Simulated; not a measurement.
# Zn10Eu2, PBE: a self-consistent calculation at fixed positions

Program: an electronic-structure code (development build), plane waves with its own PAW datasets. The cell matches entry 1524047 of the Crystallography Open Database, at 0.997 times its volume per atom.

## Input

Lengths are in Å, energies in eV and positions fractional. Keys for the starting density, mixing and convergence are left out.

```yaml
crystal:
  lattice:
    - [2.71615918, 4.70452559, 0.0]
    - [8.14847755, -4.70452559, 0.0]
    - [0.0, 0.0, 4.31228363]
  atoms:
    - { symbol: Zn, position: [0.0, 0.3333, 0.0] }
    - { symbol: Zn, position: [0.5, 0.8333, 0.0] }
    - { symbol: Zn, position: [0.49995, 0.16665, 0.0] }
    - { symbol: Zn, position: [0.99995, 0.66665, 0.0] }
    - { symbol: Eu, position: [0.0, 0.0, 0.0] }
    - { symbol: Eu, position: [0.5, 0.5, 0.0] }
    - { symbol: Zn, position: [0.25, 0.25, 0.5] }
    - { symbol: Zn, position: [0.75, 0.75, 0.5] }
    - { symbol: Zn, position: [0.0, 0.5, 0.5] }
    - { symbol: Zn, position: [0.5, 0.0, 0.5] }
    - { symbol: Zn, position: [0.25, 0.75, 0.5] }
    - { symbol: Zn, position: [0.75, 0.25, 0.5] }
kpoints:
  mp_grid: { grid: [4, 2, 4], shift: [0.5, 0.5, 0.5] }
magnetization:
  spin_polarized: true
scf:
  occupations: { method: fermi_dirac, width: 0.0233 }
hamiltonian:
  pseudopotentials: { kind: paw }
  xc: pbe
basis:
  ecutwfc: 420
```

## Result

- Free energy: -50726.5189 eV per cell, -4227.2099 eV per atom (its zero depends on the PAW datasets)
- Energy extrapolated to zero smearing: -50726.5108 eV per cell
- Valence electrons: 154
- k-points at the start of the run: 16 (the crystal's symmetry wasn't imposed)
- Spin: collinear
- Total spin moment of the cell: about 0.0 μB

Electrons near each atom are the smooth valence density's integral over a sphere (radii in Å: Zn 1.40, Eu 1.40). The spheres may overlap, only waves up to 11 Å⁻¹ are summed, and the values aren't ionic charges. The spin moments are the program's own, from other spheres that don't overlap.

| Atom | Electrons | Spin moment, μB |
|---|---|---|
| Zn 1 | 11.39 | 0.00 |
| Zn 2 | 11.39 | 0.00 |
| Zn 3 | 11.39 | 0.00 |
| Zn 4 | 11.39 | 0.00 |
| Eu 5 | 14.80 | -6.71 |
| Eu 6 | 14.80 | 6.71 |
| Zn 7 | 11.33 | 0.00 |
| Zn 8 | 11.33 | 0.00 |
| Zn 9 | 11.33 | 0.00 |
| Zn 10 | 11.33 | 0.00 |
| Zn 11 | 11.33 | 0.00 |
| Zn 12 | 11.33 | 0.00 |

Long-wave Fourier components of the smooth valence density, as its integral over the cell times exp(-iG·r), in electrons:

| h k l | d, Å | Re | Im |
|---|---|---|---|
| 0 2 0 | 4.705 | -14.7 | -0.01 |
| 1 1 0 | 4.705 | -14.7 | -0.01 |
| 1 -1 0 | 4.705 | -14.6 | 0.00 |
| 0 0 1 | 4.312 | 5.05 | 0.00 |
| 0 2 1 | 3.179 | 20.3 | -0.01 |
| 0 2 -1 | 3.179 | 20.3 | -0.01 |
| 1 1 1 | 3.179 | 20.3 | -0.01 |
| 1 1 -1 | 3.179 | 20.3 | -0.01 |
| 1 -1 1 | 3.179 | 20.3 | 0.00 |
| 1 -1 -1 | 3.179 | 20.3 | 0.00 |
| 1 3 0 | 2.716 | 33.4 | 0.02 |
| 1 -3 0 | 2.716 | 33.4 | -0.01 |
| 2 0 0 | 2.716 | 33.4 | 0.01 |
| 0 4 0 | 2.352 | 43.9 | -0.01 |

This state isn't known to be the ground state.
